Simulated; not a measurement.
# Ag2Bi2, r2SCAN: a self-consistent calculation at fixed positions

Program: an electronic-structure code (development build), plane waves with its own PAW datasets. The cell is a known structure type with other elements put in, then strained and with its atoms displaced. It was generated, and needn't be a real material.

## Input

Lengths are in Å, energies in eV and positions fractional. Keys for the starting density, mixing and convergence are left out.

```yaml
crystal:
  lattice:
    - [4.287691, 0.231002, 0.114174]
    - [-1.943792, 3.803527, 0.018526]
    - [0.162498, 0.124264, 6.380394]
  atoms:
    - { symbol: Ag, position: [0.088926, 0.057116, 0.019857] }
    - { symbol: Ag, position: [0.948663, 0.985818, 0.504901] }
    - { symbol: Bi, position: [0.37232, 0.697522, 0.277419] }
    - { symbol: Bi, position: [0.647768, 0.327766, 0.758852] }
kpoints:
  mp_grid: { grid: [5, 5, 3], shift: [0.5, 0.0, 0.0] }
magnetization:
  spin_polarized: false
scf:
  occupations: { method: fermi_dirac }
  lower_state_search: "off"
hamiltonian:
  pseudopotentials: { kind: paw }
  xc: r2scan
basis:
  ecutwfc: 500
```

## Result

- Free energy: -40028.9494 eV per cell, -10007.2373 eV per atom (its zero depends on the PAW datasets)
- Energy extrapolated to zero smearing: -40028.9123 eV per cell
- Valence electrons: 68
- k-points at the start of the run: 38
- Spin: not polarised

Electrons near each atom are the smooth valence density's integral over a sphere (radii in Å: Ag 1.40, Bi 1.40). The spheres may overlap, only waves up to 11 Å⁻¹ are summed, and the values aren't ionic charges.

| Atom | Electrons |
|---|---|
| Ag 1 | 18.06 |
| Ag 2 | 18.09 |
| Bi 3 | 12.81 |
| Bi 4 | 12.81 |

Long-wave Fourier components of the smooth valence density, as its integral over the cell times exp(-iG·r), in electrons:

| h k l | d, Å | Re | Im |
|---|---|---|---|
| 0 0 1 | 6.371 | -1.60 | -1.44 |
| 1 0 0 | 3.917 | 13.6 | -2.34 |
| 0 1 0 | 3.901 | 20.6 | -3.23 |
| 1 -1 0 | 3.591 | 19.4 | 0.33 |
| 1 0 1 | 3.434 | -15.3 | -10.4 |
| 0 1 1 | 3.379 | 14.8 | -10.4 |
| 0 1 -1 | 3.276 | -15.6 | -5.26 |
| 1 0 -1 | 3.248 | 13.2 | -9.59 |
| 0 0 2 | 3.185 | 9.68 | -0.29 |
| 1 -1 1 | 3.163 | 14.8 | -8.33 |
| 1 -1 -1 | 3.095 | -13.6 | -6.20 |
| 1 0 2 | 2.551 | 27.3 | -7.84 |
| 0 1 2 | 2.510 | 23.3 | -7.02 |
| 0 1 -2 | 2.426 | 26.8 | 1.30 |

This state isn't known to be the ground state.
